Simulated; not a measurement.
# NiCoLi2S4, r2SCAN: a self-consistent calculation at fixed positions

Program: an electronic-structure code (development build), plane waves with its own PAW datasets. The cell is a known structure type with other elements put in, at an estimated volume. It was generated, and needn't be a real material.

## Input

Lengths are in Å, energies in eV and positions fractional. Keys for the starting density, mixing and convergence are left out.

```yaml
crystal:
  lattice:
    - [4.17193902, 4.23441399, 0.0]
    - [4.17193902, -4.23441399, 0.0]
    - [4.17832084, 0.0, -4.20319501]
  atoms:
    - { symbol: Ni, position: [0.0054, 0.9946, 0.5] }
    - { symbol: Co, position: [0.25505, 0.74495, 0.0] }
    - { symbol: Li, position: [0.7966, 0.2034, 0.0] }
    - { symbol: Li, position: [0.5373, 0.4627, 0.5] }
    - { symbol: S, position: [0.6156, 0.8502, 0.9741] }
    - { symbol: S, position: [0.1498, 0.3844, 0.0259] }
    - { symbol: S, position: [0.3335, 0.0803, 0.5618] }
    - { symbol: S, position: [0.9197, 0.6665, 0.4382] }
kpoints:
  mp_grid: { grid: [4, 4, 4], shift: [0.5, 0.5, 0.5] }
magnetization:
  spin_polarized: true
scf:
  occupations: { method: fermi_dirac, width: 0.0327 }
hamiltonian:
  pseudopotentials: { kind: paw }
  xc: r2scan
basis:
  ecutwfc: 500
```

## Result

- Free energy: -15015.5525 eV per cell, -1876.9441 eV per atom (its zero depends on the PAW datasets)
- Energy extrapolated to zero smearing: -15015.5482 eV per cell
- Valence electrons: 65
- k-points at the start of the run: 20
- Spin: collinear
- Total spin moment of the cell: about -0.8 μB

Electrons near each atom are the smooth valence density's integral over a sphere (radii in Å: Ni 1.38, Co 1.39, Li 1.40, S 1.32). The spheres may overlap, only waves up to 11 Å⁻¹ are summed, and the values aren't ionic charges. The spin moments are the program's own, from other spheres that don't overlap.

| Atom | Electrons | Spin moment, μB |
|---|---|---|
| Ni 1 | 17.66 | -1.34 |
| Co 2 | 17.19 | 1.19 |
| Li 3 | 2.57 | 0.01 |
| Li 4 | 2.82 | -0.02 |
| S 5 | 5.42 | -0.11 |
| S 6 | 5.42 | -0.11 |
| S 7 | 5.42 | -0.11 |
| S 8 | 5.42 | -0.11 |

Long-wave Fourier components of the smooth valence density, as its integral over the cell times exp(-iG·r), in electrons:

| h k l | d, Å | Re | Im |
|---|---|---|---|
| 0 1 1 | 4.856 | -14.4 | 15.0 |
| 1 0 1 | 4.856 | -14.4 | -15.0 |
| 0 1 0 | 4.851 | 14.7 | 15.0 |
| 1 0 0 | 4.851 | 14.7 | -15.0 |
| 1 -1 0 | 4.234 | 1.75 | 0.04 |
| 0 0 1 | 4.203 | -0.54 | 0.00 |
| 1 1 1 | 4.172 | -0.57 | 0.00 |
| 1 -1 1 | 2.983 | -28.4 | 13.5 |
| 1 -1 -1 | 2.983 | -28.4 | 13.5 |
| 0 2 1 | 2.972 | -29.5 | 6.37 |
| 2 0 1 | 2.972 | -29.5 | -6.37 |
| 1 1 2 | 2.963 | 20.0 | 0.00 |
| 1 1 0 | 2.959 | 20.0 | 0.00 |
| 1 -2 -1 | 2.549 | -10.9 | 9.26 |

This state isn't known to be the ground state.
